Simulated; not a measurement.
# RbCdBr3, r2SCAN: a self-consistent calculation at fixed positions

Program: an electronic-structure code (development build), plane waves with its own PAW datasets. The cell is a known structure type with other elements put in, then strained and with its atoms displaced. It was generated, and needn't be a real material.

## Input

Lengths are in Å, energies in eV and positions fractional. Keys for the starting density, mixing and convergence are left out.

```yaml
crystal:
  lattice:
    - [5.34622, -0.061332, 0.027956]
    - [-0.061332, 5.381965, 0.023341]
    - [0.027956, 0.023341, 5.426862]
  atoms:
    - { symbol: Rb, position: [0.992993, 0.978491, 0.005871] }
    - { symbol: Cd, position: [0.49638, 0.470493, 0.502266] }
    - { symbol: Br, position: [0.011563, 0.492743, 0.478502] }
    - { symbol: Br, position: [0.492372, 0.054723, 0.477058] }
    - { symbol: Br, position: [0.462433, 0.498167, 0.974831] }
kpoints:
  mp_grid: { grid: [4, 4, 4], shift: [0.0, 0.0, 0.0] }
magnetization:
  spin_polarized: false
scf:
  occupations: { method: tetrahedron }
  lower_state_search: "off"
hamiltonian:
  pseudopotentials: { kind: paw }
  xc: r2scan
basis:
  ecutwfc: 500
```

## Result

- Free energy: -19930.7772 eV per cell, -3986.1554 eV per atom (its zero depends on the PAW datasets)
- Valence electrons: 50
- k-points at the start of the run: 36
- Spin: not polarised

Electrons near each atom are the smooth valence density's integral over a sphere (radii in Å: Rb 1.40, Cd 1.40, Br 1.40). The spheres may overlap, only waves up to 11 Å⁻¹ are summed, and the values aren't ionic charges.

| Atom | Electrons |
|---|---|
| Rb 1 | 7.43 |
| Cd 2 | 18.88 |
| Br 3 | 6.17 |
| Br 4 | 6.33 |
| Br 5 | 6.17 |

Long-wave Fourier components of the smooth valence density, as its integral over the cell times exp(-iG·r), in electrons:

| h k l | d, Å | Re | Im |
|---|---|---|---|
| 0 0 1 | 5.426 | -15.9 | -0.65 |
| 0 1 0 | 5.381 | -16.0 | -4.42 |
| 1 0 0 | 5.345 | -15.7 | -2.01 |
| 0 1 1 | 3.838 | 16.3 | 4.02 |
| 1 -1 0 | 3.836 | 16.5 | -3.19 |
| 1 0 1 | 3.828 | 16.7 | -0.92 |
| 0 1 -1 | 3.804 | 16.6 | 6.17 |
| 1 0 -1 | 3.788 | 16.5 | 1.15 |
| 1 1 0 | 3.749 | 16.0 | 6.39 |
| 1 -1 1 | 3.134 | -0.51 | 4.74 |
| 1 -1 -1 | 3.131 | -0.07 | 2.02 |
| 1 1 1 | 3.104 | -0.23 | -0.99 |
| 1 1 -1 | 3.065 | -0.42 | -3.66 |
| 0 0 2 | 2.713 | 22.8 | 1.39 |

This state isn't known to be the ground state.
